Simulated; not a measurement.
# Ce4Rh4Sb4, r2SCAN: a self-consistent calculation at fixed positions

Program: an electronic-structure code (development build), plane waves with its own PAW datasets. The cell is a slab in vacuum. It was generated, and needn't be a real material.

## Input

Lengths are in Å, energies in eV and positions fractional. Keys for the starting density, mixing and convergence are left out.

```yaml
crystal:
  lattice:
    - [7.371169, 0.0, 0.0]
    - [-0.16002, -8.015762, 0.0]
    - [0.0, 0.0, 19.68685075]
  atoms:
    - { symbol: Ce, position: [0.967312, 0.725097, 0.45166845] }
    - { symbol: Ce, position: [0.477543, 0.188369, 0.55537669] }
    - { symbol: Ce, position: [0.50482, 0.778494, 0.47273901] }
    - { symbol: Ce, position: [0.989652, 0.277183, 0.56378819] }
    - { symbol: Rh, position: [0.29979, 0.423348, 0.44792612] }
    - { symbol: Rh, position: [0.181537, 0.922715, 0.55913439] }
    - { symbol: Rh, position: [0.794616, 0.092667, 0.44476754] }
    - { symbol: Rh, position: [0.70333, 0.532135, 0.55012889] }
    - { symbol: Sb, position: [0.151937, 0.101787, 0.445056] }
    - { symbol: Sb, position: [0.266873, 0.559903, 0.56823973] }
    - { symbol: Sb, position: [0.668677, 0.422738, 0.43176027] }
    - { symbol: Sb, position: [0.741955, 0.893099, 0.56068167] }
kpoints:
  mp_grid: { grid: [3, 3, 1], shift: [0.0, 0.0, 0.0] }
magnetization:
  spin_polarized: false
scf:
  occupations: { method: fermi_dirac, width: 0.023 }
  lower_state_search: standard
hamiltonian:
  pseudopotentials: { kind: paw }
  xc: r2scan
efield:
  axis: 3
  dipole_correction: true
basis:
  ecutwfc: 500
```

## Result

- Free energy: -78017.2384 eV per cell, -6501.4365 eV per atom (its zero depends on the PAW datasets)
- Energy extrapolated to zero smearing: -78017.2135 eV per cell
- Valence electrons: 176
- k-points at the start of the run: 5
- Spin: not polarised

Electrons near each atom are the smooth valence density's integral over a sphere (radii in Å: Ce 1.40, Rh 1.40, Sb 1.40). The spheres may overlap, only waves up to 11 Å⁻¹ are summed, and the values aren't ionic charges.

| Atom | Electrons |
|---|---|
| Ce 1 | 9.29 |
| Ce 2 | 9.29 |
| Ce 3 | 9.47 |
| Ce 4 | 9.33 |
| Rh 5 | 16.18 |
| Rh 6 | 16.14 |
| Rh 7 | 16.16 |
| Rh 8 | 16.28 |
| Sb 9 | 13.24 |
| Sb 10 | 13.21 |
| Sb 11 | 13.22 |
| Sb 12 | 13.36 |

Long-wave Fourier components of the smooth valence density, as the integral over the cell of the density times exp(-iG·r), in electrons:

| h k l | d, Å | Re | Im |
|---|---|---|---|
| 0 0 1 | 19.687 | -162 | 3.72 |
| 0 0 2 | 9.843 | 125 | -5.96 |
| 0 1 0 | 8.016 | -3.15 | -5.84 |
| 0 1 1 | 7.424 | -5.80 | 5.89 |
| 0 1 -1 | 7.424 | 11.0 | 3.81 |
| 1 0 0 | 7.370 | 0.39 | 3.31 |
| 1 0 1 | 6.902 | 3.40 | -3.50 |
| 1 0 -1 | 6.902 | -3.48 | -2.79 |
| 0 0 3 | 6.562 | -74.5 | 5.94 |
| 0 1 2 | 6.216 | 14.1 | -3.88 |
| 0 1 -2 | 6.216 | -16.3 | -0.52 |
| 1 0 2 | 5.899 | -6.38 | 3.56 |
| 1 0 -2 | 5.899 | 4.55 | 1.86 |
| 1 -1 0 | 5.480 | 23.7 | 2.67 |

This state isn't known to be the ground state. Spin polarisation was switched off, and a magnetic state may lie much lower.
